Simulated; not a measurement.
# RbF, r2SCAN: a self-consistent calculation at fixed positions

Program: an electronic-structure code (development build), plane waves with its own PAW datasets. The cell matches entry 9008708 of the Crystallography Open Database, at 1.008 times its volume per atom.

## Input

Lengths are in Å, energies in eV and positions fractional. Keys for the starting density, mixing and convergence are left out.

```yaml
crystal:
  lattice:
    - [0.0, 2.82730672, 2.82730672]
    - [2.82730672, 0.0, 2.82730672]
    - [2.82730672, 2.82730672, 0.0]
  atoms:
    - { symbol: Rb, position: [0.0, 0.0, 0.0] }
    - { symbol: F, position: [0.5, 0.5, 0.5] }
kpoints:
  mp_grid: { grid: [6, 6, 6], shift: [0.0, 0.0, 0.0] }
magnetization:
  spin_polarized: false
scf:
  occupations: { method: fermi_dirac }
  lower_state_search: "off"
hamiltonian:
  pseudopotentials: { kind: paw }
  xc: r2scan
basis:
  ecutwfc: 500
```

## Result

- Free energy: -4090.5926 eV per cell, -2045.2963 eV per atom (its zero depends on the PAW datasets)
- Energy extrapolated to zero smearing: -4090.5926 eV per cell
- Valence electrons: 16
- k-points at the start of the run: 16
- Spin: not polarised

Electrons near each atom are the smooth valence density's integral over a sphere (radii in Å: Rb 1.40, F 0.96). The spheres may overlap, only waves up to 11 Å⁻¹ are summed, and the values aren't ionic charges.

| Atom | Electrons |
|---|---|
| Rb 1 | 7.48 |
| F 2 | 6.71 |

Long-wave Fourier components of the smooth valence density, as its integral over the cell times exp(-iG·r), in electrons:

| h k l | d, Å | Re | Im |
|---|---|---|---|
| 0 1 0 | 3.265 | -1.22 | 0.00 |
| 1 0 0 | 3.265 | -1.22 | 0.00 |
| 1 1 1 | 3.265 | -1.22 | 0.00 |
| 0 0 1 | 3.265 | -1.22 | 0.00 |
| 0 1 1 | 2.827 | 9.31 | 0.00 |
| 1 0 1 | 2.827 | 9.31 | 0.00 |
| 1 1 0 | 2.827 | 9.31 | 0.00 |
| 1 1 2 | 1.999 | 5.81 | 0.00 |
| 1 2 1 | 1.999 | 5.81 | 0.00 |
| 1 -1 0 | 1.999 | 5.81 | 0.00 |
| 2 1 1 | 1.999 | 5.81 | 0.00 |
| 0 1 -1 | 1.999 | 5.81 | 0.00 |
| 1 0 -1 | 1.999 | 5.81 | 0.00 |
| 0 2 1 | 1.705 | -2.24 | 0.00 |

This state isn't known to be the ground state.
